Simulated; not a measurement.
# KAs4O6Br, BLYP: a self-consistent calculation at fixed positions

Program: an electronic-structure code (development build), plane waves with its own PAW datasets. The cell is strained, with displaced atoms. It was generated, and needn't be a real material.

## Input

Lengths are in Å, energies in eV and positions fractional. Keys for the starting density, mixing and convergence are left out.

```yaml
crystal:
  lattice:
    - [5.441072, -0.015053, 0.115428]
    - [-2.733572, 4.718274, 0.00576]
    - [0.196625, 0.124852, 9.044404]
  atoms:
    - { symbol: K, position: [0.007665, 0.974387, 0.516741] }
    - { symbol: As, position: [0.345901, 0.68918, 0.222425] }
    - { symbol: As, position: [0.662032, 0.28816, 0.202956] }
    - { symbol: As, position: [0.309738, 0.666711, 0.800318] }
    - { symbol: As, position: [0.649219, 0.317127, 0.788719] }
    - { symbol: O, position: [0.461356, 0.98465, 0.321481] }
    - { symbol: O, position: [0.515575, 0.492025, 0.321107] }
    - { symbol: O, position: [0.063488, 0.550221, 0.311842] }
    - { symbol: O, position: [0.02773, 0.51822, 0.688544] }
    - { symbol: O, position: [0.485945, 0.479434, 0.673088] }
    - { symbol: O, position: [0.488703, 0.988795, 0.671236] }
    - { symbol: Br, position: [0.998899, 0.003553, 0.984998] }
kpoints:
  mp_grid: { grid: [4, 4, 2], shift: [0.0, 0.5, 0.5] }
magnetization:
  spin_polarized: false
scf:
  occupations: { method: gaussian, width: 0.0311 }
  lower_state_search: "off"
hamiltonian:
  pseudopotentials: { kind: paw }
  xc: blyp
basis:
  ecutwfc: 420
```

## Result

- Free energy: -27219.3288 eV per cell, -2268.2774 eV per atom (its zero depends on the PAW datasets)
- Energy extrapolated to zero smearing: -27219.3288 eV per cell
- Valence electrons: 112
- k-points at the start of the run: 16
- Spin: not polarised

Electrons near each atom are the smooth valence density's integral over a sphere (radii in Å: K 1.40, As 1.40, O 0.95, Br 1.40). The spheres may overlap, only waves up to 11 Å⁻¹ are summed, and the values aren't ionic charges.

| Atom | Electrons |
|---|---|
| K 1 | 7.78 |
| As 2 | 16.30 |
| As 3 | 14.27 |
| As 4 | 14.74 |
| As 5 | 14.38 |
| O 6 | 5.89 |
| O 7 | 5.61 |
| O 8 | 5.97 |
| O 9 | 5.78 |
| O 10 | 5.61 |
| O 11 | 5.67 |
| Br 12 | 6.03 |

Long-wave Fourier components of the smooth valence density, as its integral over the cell times exp(-iG·r), in electrons:

| h k l | d, Å | Re | Im |
|---|---|---|---|
| 0 0 1 | 9.036 | -2.49 | 0.98 |
| 1 -1 0 | 4.722 | -28.0 | -1.82 |
| 0 1 0 | 4.709 | -17.5 | 2.22 |
| 1 0 0 | 4.696 | -24.4 | -6.21 |
| 0 0 2 | 4.518 | -50.2 | 0.90 |
| 1 0 1 | 4.256 | -2.08 | 5.37 |
| 1 -1 1 | 4.226 | -3.12 | 4.51 |
| 0 1 1 | 4.224 | -0.53 | -4.98 |
| 1 -1 -1 | 4.145 | -6.90 | -1.07 |
| 0 1 -1 | 4.130 | -4.53 | -0.46 |
| 1 0 -1 | 4.083 | -2.56 | -0.76 |
| 1 0 2 | 3.342 | 36.5 | 3.47 |
| 0 1 2 | 3.306 | 25.0 | -3.14 |
| 1 -1 2 | 3.304 | 35.3 | -1.73 |

This state isn't known to be the ground state.
